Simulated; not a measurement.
# WOCl4, PBE: a self-consistent calculation at fixed positions

Program: an electronic-structure code (development build), plane waves with its own PAW datasets. The cell matches entry 1537407 of the Crystallography Open Database, at 1.009 times its volume per atom.

## Input

Lengths are in Å, energies in eV and positions fractional. Keys for the starting density, mixing and convergence are left out.

```yaml
crystal:
  lattice:
    - [0.0, 0.0, 4.007296]
    - [4.25305, -4.25305, 2.003648]
    - [4.25305, 4.25305, -2.003648]
  atoms:
    - { symbol: W, position: [0.0, 0.0, 0.0] }
    - { symbol: O, position: [0.545, 0.0, 0.0] }
    - { symbol: Cl, position: [0.3373, 0.8085, 0.3253] }
    - { symbol: Cl, position: [0.1458, 0.6747, 0.8085] }
    - { symbol: Cl, position: [0.8205, 0.1915, 0.6747] }
    - { symbol: Cl, position: [0.012, 0.3253, 0.1915] }
kpoints:
  mp_grid: { grid: [5, 3, 3], shift: [0.5, 0.5, 0.5] }
magnetization:
  spin_polarized: false
scf:
  occupations: { method: fermi_dirac }
  lower_state_search: "off"
hamiltonian:
  pseudopotentials: { kind: paw }
  xc: pbe
basis:
  ecutwfc: 420
```

## Result

- Free energy: -15274.8643 eV per cell, -2545.8107 eV per atom (its zero depends on the PAW datasets)
- Energy extrapolated to zero smearing: -15274.8642 eV per cell
- Valence electrons: 48
- k-points at the start of the run: 23
- Spin: not polarised

Electrons near each atom are the smooth valence density's integral over a sphere (radii in Å: W 1.40, O 0.95, Cl 1.28). The spheres may overlap, only waves up to 11 Å⁻¹ are summed, and the values aren't ionic charges.

| Atom | Electrons |
|---|---|
| W 1 | 12.78 |
| O 2 | 5.69 |
| Cl 3 | 6.23 |
| Cl 4 | 6.23 |
| Cl 5 | 6.23 |
| Cl 6 | 6.23 |

Long-wave Fourier components of the smooth valence density, as its integral over the cell times exp(-iG·r), in electrons:

| h k l | d, Å | Re | Im |
|---|---|---|---|
| 0 0 1 | 6.015 | 15.8 | 0.00 |
| 0 1 0 | 6.015 | 15.8 | 0.00 |
| 0 1 1 | 4.253 | 11.4 | 0.00 |
| 0 1 -1 | 4.253 | 11.4 | 0.00 |
| 1 0 0 | 3.625 | 10.4 | -2.16 |
| 1 0 -1 | 3.625 | 10.4 | -2.16 |
| 1 1 0 | 3.625 | 10.4 | -2.16 |
| 1 1 -1 | 3.625 | 10.4 | -2.16 |
| 0 0 2 | 3.007 | 2.18 | 0.00 |
| 0 2 0 | 3.007 | 2.18 | 0.00 |
| 1 0 1 | 2.759 | 1.56 | 1.70 |
| 1 0 -2 | 2.759 | -6.73 | 6.15 |
| 1 1 1 | 2.759 | -6.73 | 6.15 |
| 1 1 -2 | 2.759 | 1.56 | 1.70 |

This state isn't known to be the ground state.
